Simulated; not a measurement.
# La5As5, r2SCAN: a self-consistent calculation at fixed positions

Program: an electronic-structure code (development build), plane waves with its own PAW datasets. The cell is a slab in vacuum. It was generated, and needn't be a real material.

## Input

Lengths are in Å, energies in eV and positions fractional. Keys for the starting density, mixing and convergence are left out.

```yaml
crystal:
  lattice:
    - [4.118865, 0.0, 0.0]
    - [2.071701, -3.527004, 0.0]
    - [0.0, 0.0, 28.130415]
  atoms:
    - { symbol: La, position: [0.207654, 0.216462, 0.09263] }
    - { symbol: La, position: [0.628043, 0.518037, 0.208232] }
    - { symbol: La, position: [0.93414, 0.857615, 0.33687] }
    - { symbol: La, position: [0.28465, 0.165585, 0.459667] }
    - { symbol: La, position: [0.632196, 0.510043, 0.582114] }
    - { symbol: As, position: [0.528039, 0.594179, 0.028169] }
    - { symbol: As, position: [0.973515, 0.771567, 0.161105] }
    - { symbol: As, position: [0.262108, 0.211839, 0.261126] }
    - { symbol: As, position: [0.630964, 0.580056, 0.399239] }
    - { symbol: As, position: [0.948487, 0.844537, 0.526412] }
kpoints:
  mp_grid: { grid: [5, 5, 1], shift: [0.5, 0.0, 0.0] }
magnetization:
  spin_polarized: false
scf:
  occupations: { method: fermi_dirac }
  lower_state_search: "off"
hamiltonian:
  pseudopotentials: { kind: paw }
  xc: r2scan
basis:
  ecutwfc: 500
```

## Result

- Free energy: -55656.1573 eV per cell, -5565.6157 eV per atom (its zero depends on the PAW datasets)
- Energy extrapolated to zero smearing: -55656.0174 eV per cell
- Valence electrons: 130
- k-points at the start of the run: 13
- Spin: not polarised

Electrons near each atom are the smooth valence density's integral over a sphere (radii in Å: La 1.40, As 1.40). The spheres may overlap, only waves up to 11 Å⁻¹ are summed, and the values aren't ionic charges.

| Atom | Electrons |
|---|---|
| La 1 | 8.28 |
| La 2 | 8.56 |
| La 3 | 8.24 |
| La 4 | 8.31 |
| La 5 | 8.27 |
| As 6 | 13.87 |
| As 7 | 14.56 |
| As 8 | 14.34 |
| As 9 | 14.46 |
| As 10 | 14.40 |

Long-wave Fourier components of the smooth valence density, as its integral over the cell times exp(-iG·r), in electrons:

| h k l | d, Å | Re | Im |
|---|---|---|---|
| 0 0 1 | 28.130 | -18.8 | -59.6 |
| 0 0 2 | 14.065 | 15.9 | -16.3 |
| 0 0 3 | 9.377 | -13.2 | -1.73 |
| 0 0 4 | 7.033 | 8.81 | -8.70 |
| 0 0 5 | 5.626 | 13.8 | 0.09 |
| 0 0 6 | 4.688 | -2.54 | -20.6 |
| 0 0 7 | 4.019 | 9.88 | 3.45 |
| 1 1 0 | 3.562 | 0.45 | -5.52 |
| 1 0 0 | 3.551 | 0.24 | 4.02 |
| 1 1 1 | 3.534 | 0.12 | 5.94 |
| 1 1 -1 | 3.534 | 3.07 | -14.0 |
| 0 1 0 | 3.527 | -11.9 | 16.7 |
| 1 0 1 | 3.523 | -12.7 | -12.1 |
| 1 0 -1 | 3.523 | -1.96 | -6.17 |

This state isn't known to be the ground state.
